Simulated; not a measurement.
# Ba6Y3Cu9O21, r2SCAN: a self-consistent calculation at fixed positions

Program: an electronic-structure code (development build), plane waves with its own PAW datasets. The cell is a slab in vacuum. It was generated, and needn't be a real material.

## Input

Lengths are in Å, energies in eV and positions fractional. Keys for the starting density, mixing and convergence are left out.

```yaml
crystal:
  lattice:
    - [11.352858, 0.0, 0.0]
    - [-0.046169, 5.168453, 0.0]
    - [0.0, 0.0, 23.84660579]
  atoms:
    - { symbol: Ba, position: [0.184039, 0.088483, 0.41837375] }
    - { symbol: Ba, position: [0.165362, 0.64734, 0.52711001] }
    - { symbol: Ba, position: [0.180715, 0.199216, 0.63525782] }
    - { symbol: Ba, position: [0.793259, 0.144936, 0.41184656] }
    - { symbol: Ba, position: [0.824356, 0.643324, 0.52489276] }
    - { symbol: Ba, position: [0.836002, 0.189145, 0.63942884] }
    - { symbol: "Y", position: [0.475673, 0.143523, 0.418044] }
    - { symbol: "Y", position: [0.497951, 0.627444, 0.52211182] }
    - { symbol: "Y", position: [0.50157, 0.159251, 0.63799246] }
    - { symbol: Cu, position: [0.992492, 0.642312, 0.42245295] }
    - { symbol: Cu, position: [0.000403, 0.163203, 0.52037363] }
    - { symbol: Cu, position: [0.983791, 0.668986, 0.64355514] }
    - { symbol: Cu, position: [0.36483, 0.634739, 0.42037303] }
    - { symbol: Cu, position: [0.368922, 0.164025, 0.53603171] }
    - { symbol: Cu, position: [0.359105, 0.63393, 0.63792379] }
    - { symbol: Cu, position: [0.648369, 0.655535, 0.41744278] }
    - { symbol: Cu, position: [0.648838, 0.128641, 0.53861624] }
    - { symbol: Cu, position: [0.641428, 0.66094, 0.63804196] }
    - { symbol: O, position: [0.174373, 0.635169, 0.41827714] }
    - { symbol: O, position: [0.13118, 0.123378, 0.53241161] }
    - { symbol: O, position: [0.143137, 0.670181, 0.63824875] }
    - { symbol: O, position: [0.824502, 0.622502, 0.4154467] }
    - { symbol: O, position: [0.85448, 0.119168, 0.53077322] }
    - { symbol: O, position: [0.829165, 0.623422, 0.63964442] }
    - { symbol: O, position: [0.376761, 0.915859, 0.35684008] }
    - { symbol: O, position: [0.367898, 0.386016, 0.47580587] }
    - { symbol: O, position: [0.38509, 0.911098, 0.57813869] }
    - { symbol: O, position: [0.615677, 0.857846, 0.36698099] }
    - { symbol: O, position: [0.632195, 0.40712, 0.46637877] }
    - { symbol: O, position: [0.616768, 0.896081, 0.5863913] }
    - { symbol: O, position: [0.359623, 0.372278, 0.35644486] }
    - { symbol: O, position: [0.375315, 0.893373, 0.47690451] }
    - { symbol: O, position: [0.367284, 0.393039, 0.59529224] }
    - { symbol: O, position: [0.617656, 0.3715, 0.35707722] }
    - { symbol: O, position: [0.614048, 0.875226, 0.47823071] }
    - { symbol: O, position: [0.620924, 0.399913, 0.5835872] }
    - { symbol: O, position: [0.014517, 0.405018, 0.35886651] }
    - { symbol: O, position: [0.008599, 0.900044, 0.48530723] }
    - { symbol: O, position: [0.988468, 0.426962, 0.58742367] }
kpoints:
  mp_grid: { grid: [2, 4, 1], shift: [0.5, 0.5, 0.0] }
magnetization:
  spin_polarized: false
scf:
  occupations: { method: fermi_dirac }
  lower_state_search: "off"
hamiltonian:
  pseudopotentials: { kind: paw }
  xc: r2scan
efield:
  axis: 3
  dipole_correction: true
basis:
  ecutwfc: 500
```

## Result

- Free energy: -118982.8751 eV per cell, -3050.8430 eV per atom (its zero depends on the PAW datasets)
- Energy extrapolated to zero smearing: -118982.5915 eV per cell
- Valence electrons: 390
- k-points at the start of the run: 4
- Spin: not polarised

Electrons near each atom are the smooth valence density's integral over a sphere (radii in Å: Ba 1.40, Y 1.40, Cu 1.40, O 0.95). The spheres may overlap, only waves up to 11 Å⁻¹ are summed, and the values aren't ionic charges.

| Atom | Electrons |
|---|---|
| Ba 1 | 7.50 |
| Ba 2 | 7.53 |
| Ba 3 | 7.48 |
| Ba 4 | 7.42 |
| Ba 5 | 7.52 |
| Ba 6 | 7.55 |
| Y 7 | 9.12 |
| Y 8 | 9.23 |
| Y 9 | 9.02 |
| Cu 10 | 18.86 |
| Cu 11 | 21.87 |
| Cu 12 | 19.71 |
| Cu 13 | 19.23 |
| Cu 14 | 20.26 |
| Cu 15 | 19.52 |
| Cu 16 | 20.48 |
| Cu 17 | 19.81 |
| Cu 18 | 19.25 |
| O 19 | 5.62 |
| O 20 | 6.01 |
| O 21 | 5.67 |
| O 22 | 5.67 |
| O 23 | 5.82 |
| O 24 | 5.76 |
| O 25 | 5.43 |
| O 26 | 5.86 |
| O 27 | 5.86 |
| O 28 | 5.62 |
| O 29 | 5.79 |
| O 30 | 5.91 |
| O 31 | 5.39 |
| O 32 | 5.80 |
| O 33 | 5.99 |
| O 34 | 5.39 |
| O 35 | 5.78 |
| O 36 | 5.81 |
| O 37 | 5.36 |
| O 38 | 5.92 |
| O 39 | 5.73 |

Long-wave Fourier components of the smooth valence density, as its integral over the cell times exp(-iG·r), in electrons:

| h k l | d, Å | Re | Im |
|---|---|---|---|
| 0 0 1 | 23.847 | -321 | 33.3 |
| 0 0 2 | 11.923 | 159 | -36.1 |
| 1 0 0 | 11.352 | -35.4 | 2.84 |
| 1 0 1 | 10.250 | 26.6 | 3.41 |
| 1 0 -1 | 10.250 | 31.5 | -7.54 |
| 1 0 2 | 8.222 | -10.6 | -4.59 |
| 1 0 -2 | 8.222 | -15.8 | 4.88 |
| 0 0 3 | 7.949 | 0.32 | 5.83 |
| 1 0 3 | 6.511 | -4.92 | -0.47 |
| 1 0 -3 | 6.511 | -3.74 | 4.45 |
| 0 0 4 | 5.962 | -76.6 | 30.4 |
| 2 0 0 | 5.676 | 34.3 | 5.91 |
| 2 0 1 | 5.522 | -31.4 | 0.03 |
| 2 0 -1 | 5.522 | -26.5 | -8.36 |

This state isn't known to be the ground state.
